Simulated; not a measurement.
# C6ZrLi6, r2SCAN: a self-consistent calculation at fixed positions

Program: an electronic-structure code (development build), plane waves with its own PAW datasets. The cell is a known structure type with other elements put in, at an estimated volume. It was generated, and needn't be a real material.

## Input

Lengths are in Å, energies in eV and positions fractional. Keys for the starting density, mixing and convergence are left out.

```yaml
crystal:
  lattice:
    - [4.034754, 2.329463, 2.371756]
    - [-4.034754, 2.329463, 2.371756]
    - [0.0, -4.658936, 2.371756]
  atoms:
    - { symbol: C, position: [0.285, 0.871, 0.285] }
    - { symbol: C, position: [0.285, 0.285, 0.871] }
    - { symbol: C, position: [0.871, 0.285, 0.285] }
    - { symbol: C, position: [0.715, 0.129, 0.715] }
    - { symbol: C, position: [0.129, 0.715, 0.715] }
    - { symbol: C, position: [0.715, 0.715, 0.129] }
    - { symbol: Zr, position: [0.0, 0.0, 0.0] }
    - { symbol: Li, position: [0.34, 0.66, 0.0] }
    - { symbol: Li, position: [0.0, 0.34, 0.66] }
    - { symbol: Li, position: [0.66, 0.0, 0.34] }
    - { symbol: Li, position: [0.66, 0.34, 0.0] }
    - { symbol: Li, position: [0.0, 0.66, 0.34] }
    - { symbol: Li, position: [0.34, 0.0, 0.66] }
kpoints:
  mp_grid: { grid: [4, 4, 4], shift: [0.0, 0.0, 0.0] }
magnetization:
  spin_polarized: false
scf:
  occupations: { method: fermi_dirac }
  lower_state_search: "off"
hamiltonian:
  pseudopotentials: { kind: paw }
  xc: r2scan
basis:
  ecutwfc: 500
```

## Result

- Free energy: -6912.1908 eV per cell, -531.7070 eV per atom (its zero depends on the PAW datasets)
- Energy extrapolated to zero smearing: -6912.0869 eV per cell
- Valence electrons: 54
- k-points at the start of the run: 13
- Spin: not polarised

Electrons near each atom are the smooth valence density's integral over a sphere (radii in Å: C 1.06, Zr 1.40, Li 1.40). The spheres may overlap, only waves up to 11 Å⁻¹ are summed, and the values aren't ionic charges.

| Atom | Electrons |
|---|---|
| C 1 | 3.54 |
| C 2 | 3.54 |
| C 3 | 3.54 |
| C 4 | 3.54 |
| C 5 | 3.54 |
| C 6 | 3.54 |
| Zr 7 | 10.64 |
| Li 8 | 4.72 |
| Li 9 | 4.72 |
| Li 10 | 4.72 |
| Li 11 | 4.72 |
| Li 12 | 4.72 |
| Li 13 | 4.72 |

Long-wave Fourier components of the smooth valence density, as its integral over the cell times exp(-iG·r), in electrons:

| h k l | d, Å | Re | Im |
|---|---|---|---|
| 0 0 1 | 4.986 | 10.2 | 0.00 |
| 0 1 0 | 4.986 | 10.2 | 0.00 |
| 1 0 0 | 4.986 | 10.2 | 0.00 |
| 0 1 -1 | 4.035 | -3.15 | 0.00 |
| 1 0 -1 | 4.035 | -3.15 | 0.00 |
| 1 -1 0 | 4.035 | -3.15 | 0.00 |
| 0 1 1 | 3.170 | 7.19 | 0.00 |
| 1 0 1 | 3.170 | 7.19 | 0.00 |
| 1 1 0 | 3.170 | 7.19 | 0.00 |
| 1 1 -1 | 3.136 | 12.0 | 0.00 |
| 1 -1 1 | 3.136 | 12.0 | 0.00 |
| 1 -1 -1 | 3.136 | 12.0 | 0.00 |
| 0 0 2 | 2.493 | -1.54 | 0.00 |
| 0 2 0 | 2.493 | -1.54 | 0.00 |

This state isn't known to be the ground state.
